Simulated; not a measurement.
# VNi3, PBE: a self-consistent calculation at fixed positions

Program: an electronic-structure code (development build), plane waves with its own PAW datasets. The cell is a known structure type with other elements put in, at an estimated volume. It was generated, and needn't be a real material.

## Input

Lengths are in Å, energies in eV and positions fractional. Keys for the starting density, mixing and convergence are left out.

```yaml
crystal:
  lattice:
    - [0.0, 3.590783, 0.0]
    - [3.590783, 0.0, 0.0]
    - [1.795392, 1.795392, -3.675097]
  atoms:
    - { symbol: V, position: [0.0, 0.0, 0.0] }
    - { symbol: Ni, position: [0.5, 0.5, 0.0] }
    - { symbol: Ni, position: [0.75, 0.25, 0.5] }
    - { symbol: Ni, position: [0.25, 0.75, 0.5] }
kpoints:
  mp_grid: { grid: [6, 6, 5], shift: [0.5, 0.5, 0.5] }
magnetization:
  spin_polarized: false
scf:
  occupations: { method: fermi_dirac }
  lower_state_search: "off"
hamiltonian:
  pseudopotentials: { kind: paw }
  xc: pbe
basis:
  ecutwfc: 420
```

## Result

- Free energy: -20432.5372 eV per cell, -5108.1343 eV per atom (its zero depends on the PAW datasets)
- Energy extrapolated to zero smearing: -20432.4832 eV per cell
- Valence electrons: 67
- k-points at the start of the run: 54
- Spin: not polarised

Electrons near each atom are the smooth valence density's integral over a sphere (radii in Å: V 1.40, Ni 1.38). The spheres may overlap, only waves up to 11 Å⁻¹ are summed, and the values aren't ionic charges.

| Atom | Electrons |
|---|---|
| V 1 | 12.37 |
| Ni 2 | 17.90 |
| Ni 3 | 17.87 |
| Ni 4 | 17.87 |

Long-wave Fourier components of the smooth valence density, as its integral over the cell times exp(-iG·r), in electrons:

| h k l | d, Å | Re | Im |
|---|---|---|---|
| 0 0 1 | 3.675 | -5.36 | 0.00 |
| 0 1 0 | 3.226 | -5.35 | 0.00 |
| 1 0 0 | 3.226 | -5.35 | 0.00 |
| 0 1 1 | 3.226 | -5.35 | 0.00 |
| 1 0 1 | 3.226 | -5.35 | 0.00 |
| 1 1 1 | 2.539 | -5.18 | 0.00 |
| 1 -1 0 | 2.539 | -5.18 | 0.00 |
| 1 -1 1 | 2.089 | 38.3 | 0.00 |
| 1 1 0 | 2.089 | 38.3 | 0.00 |
| 1 -1 -1 | 2.089 | 38.3 | 0.00 |
| 1 1 2 | 2.089 | 38.3 | 0.00 |
| 0 1 2 | 2.024 | -4.82 | 0.00 |
| 0 1 -1 | 2.024 | -4.82 | 0.00 |
| 1 0 2 | 2.024 | -4.82 | 0.00 |

This state isn't known to be the ground state.
